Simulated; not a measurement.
# Li4Si2O6, r2SCAN: a self-consistent calculation at fixed positions

Program: an electronic-structure code (development build), plane waves with its own PAW datasets. The cell is a slab in vacuum. It was generated, and needn't be a real material.

## Input

Lengths are in Å, energies in eV and positions fractional. Keys for the starting density, mixing and convergence are left out.

```yaml
crystal:
  lattice:
    - [5.256267, 0.0, 0.0]
    - [-2.930305, 4.533452, 0.0]
    - [0.0, 0.0, 19.98225678]
  atoms:
    - { symbol: Li, position: [0.511561, 0.362222, 0.53931308] }
    - { symbol: Li, position: [0.494938, 0.665235, 0.42537738] }
    - { symbol: Li, position: [0.185605, 0.673694, 0.53983478] }
    - { symbol: Li, position: [0.833221, 0.358511, 0.42603006] }
    - { symbol: Si, position: [0.169679, 0.00158, 0.42624216] }
    - { symbol: Si, position: [0.848336, 0.024731, 0.53963979] }
    - { symbol: O, position: [0.466631, 0.298143, 0.44322007] }
    - { symbol: O, position: [0.564709, 0.743665, 0.55745569] }
    - { symbol: O, position: [0.163968, 0.726497, 0.44613964] }
    - { symbol: O, position: [0.852099, 0.316721, 0.55837108] }
    - { symbol: O, position: [0.128971, 0.030447, 0.57462262] }
    - { symbol: O, position: [0.888672, 0.007531, 0.45906675] }
kpoints:
  mp_grid: { grid: [4, 4, 1], shift: [0.5, 0.5, 0.0] }
magnetization:
  spin_polarized: false
scf:
  occupations: { method: gaussian, width: 0.0856 }
  lower_state_search: "off"
hamiltonian:
  pseudopotentials: { kind: paw }
  xc: r2scan
efield:
  axis: 3
  dipole_correction: true
basis:
  ecutwfc: 500
```

## Result

- Free energy: -5519.1068 eV per cell, -459.9256 eV per atom (its zero depends on the PAW datasets)
- Energy extrapolated to zero smearing: -5519.0817 eV per cell
- Valence electrons: 56
- k-points at the start of the run: 8
- Spin: not polarised

Electrons near each atom are the smooth valence density's integral over a sphere (radii in Å: Li 1.40, Si 1.40, O 0.95). The spheres may overlap, only waves up to 11 Å⁻¹ are summed, and the values aren't ionic charges.

| Atom | Electrons |
|---|---|
| Li 1 | 3.65 |
| Li 2 | 3.25 |
| Li 3 | 4.01 |
| Li 4 | 3.67 |
| Si 5 | 7.01 |
| Si 6 | 8.21 |
| O 7 | 5.91 |
| O 8 | 5.94 |
| O 9 | 5.93 |
| O 10 | 5.81 |
| O 11 | 5.73 |
| O 12 | 6.02 |

Long-wave Fourier components of the smooth valence density, as its integral over the cell times exp(-iG·r), in electrons:

| h k l | d, Å | Re | Im |
|---|---|---|---|
| 0 0 1 | 19.982 | -51.7 | -0.40 |
| 0 0 2 | 9.991 | 39.8 | 0.49 |
| 0 0 3 | 6.661 | -23.5 | -0.30 |
| 0 0 4 | 4.996 | 6.29 | 0.11 |
| 1 -1 0 | 4.677 | 2.98 | -0.29 |
| 1 -1 1 | 4.554 | -4.98 | 0.66 |
| 1 -1 -1 | 4.554 | -0.26 | -0.67 |
| 0 1 0 | 4.534 | 4.82 | -0.48 |
| 0 1 1 | 4.421 | -4.01 | 1.43 |
| 0 1 -1 | 4.421 | -4.62 | -0.70 |
| 1 0 0 | 4.414 | 3.17 | 0.04 |
| 1 0 1 | 4.311 | -4.34 | 0.67 |
| 1 0 -1 | 4.311 | -1.38 | -1.24 |
| 1 -1 2 | 4.236 | 5.92 | -0.33 |

This state isn't known to be the ground state.
